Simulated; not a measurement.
# Se2O8Hg4P, r2SCAN: a self-consistent calculation at fixed positions

Program: an electronic-structure code (development build), plane waves with its own PAW datasets. The cell is a crystal's, with a point defect. It was generated, and needn't be a real material.

## Input

Lengths are in Å, energies in eV and positions fractional. Keys for the starting density, mixing and convergence are left out.

```yaml
crystal:
  lattice:
    - [6.466882, 0.027025, 0.01584]
    - [0.01952, 4.722439, 0.002771]
    - [-0.126824, 0.004515, 8.683578]
  atoms:
    - { symbol: Se, position: [0.502746, 0.553191, 0.75404] }
    - { symbol: Se, position: [0.501841, 0.443862, 0.242062] }
    - { symbol: O, position: [0.721373, 0.391051, 0.255274] }
    - { symbol: O, position: [0.28057, 0.377282, 0.238673] }
    - { symbol: O, position: [0.281675, 0.618853, 0.745162] }
    - { symbol: O, position: [0.725071, 0.635618, 0.76135] }
    - { symbol: Hg, position: [0.192649, 0.043668, 0.020061] }
    - { symbol: Hg, position: [0.810401, 0.028031, 0.4924] }
    - { symbol: Hg, position: [0.803156, 0.969875, 0.988223] }
    - { symbol: Hg, position: [0.194393, 0.963931, 0.513229] }
    - { symbol: O, position: [0.503968, 0.770177, 0.091737] }
    - { symbol: O, position: [0.48341, 0.767379, 0.408789] }
    - { symbol: O, position: [0.491982, 0.227944, 0.911062] }
    - { symbol: O, position: [0.507282, 0.235108, 0.58932] }
    - { symbol: P, position: [0.024662, 0.677752, 0.276081] }
kpoints:
  mp_grid: { grid: [3, 4, 2], shift: [0.5, 0.5, 0.5] }
magnetization:
  spin_polarized: false
scf:
  occupations: { method: fermi_dirac }
  lower_state_search: "off"
hamiltonian:
  pseudopotentials: { kind: paw }
  xc: r2scan
basis:
  ecutwfc: 500
```

## Result

- Free energy: -71549.0255 eV per cell, -4769.9350 eV per atom (its zero depends on the PAW datasets)
- Energy extrapolated to zero smearing: -71548.9601 eV per cell
- Valence electrons: 165
- k-points at the start of the run: 12
- Spin: not polarised

Electrons near each atom are the smooth valence density's integral over a sphere (radii in Å: Se 1.40, O 0.95, Hg 1.40, P 1.39). The spheres may overlap, only waves up to 11 Å⁻¹ are summed, and the values aren't ionic charges.

| Atom | Electrons |
|---|---|
| Se 1 | 18.11 |
| Se 2 | 18.46 |
| O 3 | 6.09 |
| O 4 | 6.06 |
| O 5 | 6.03 |
| O 6 | 5.95 |
| Hg 7 | 18.50 |
| Hg 8 | 18.51 |
| Hg 9 | 18.50 |
| Hg 10 | 18.55 |
| O 11 | 5.54 |
| O 12 | 5.51 |
| O 13 | 5.51 |
| O 14 | 5.49 |
| P 15 | 4.00 |

Long-wave Fourier components of the smooth valence density, as its integral over the cell times exp(-iG·r), in electrons:

| h k l | d, Å | Re | Im |
|---|---|---|---|
| 0 0 1 | 8.684 | 0.77 | -4.75 |
| 1 0 0 | 6.466 | -26.5 | -0.63 |
| 1 0 -1 | 5.217 | -0.31 | 3.89 |
| 1 0 1 | 5.156 | -4.09 | -2.62 |
| 0 1 0 | 4.722 | 24.6 | 2.62 |
| 0 0 2 | 4.342 | 22.0 | -2.31 |
| 0 1 1 | 4.151 | -10.8 | -1.21 |
| 0 1 -1 | 4.147 | 9.02 | -3.81 |
| 1 1 0 | 3.829 | 41.3 | 2.36 |
| 1 -1 0 | 3.799 | 42.7 | -1.94 |
| 1 0 -2 | 3.625 | 45.7 | -0.40 |
| 1 0 2 | 3.585 | 26.4 | 0.70 |
| 1 1 -1 | 3.511 | -12.4 | -0.85 |
| 1 1 1 | 3.495 | -12.6 | -0.02 |

This state isn't known to be the ground state.
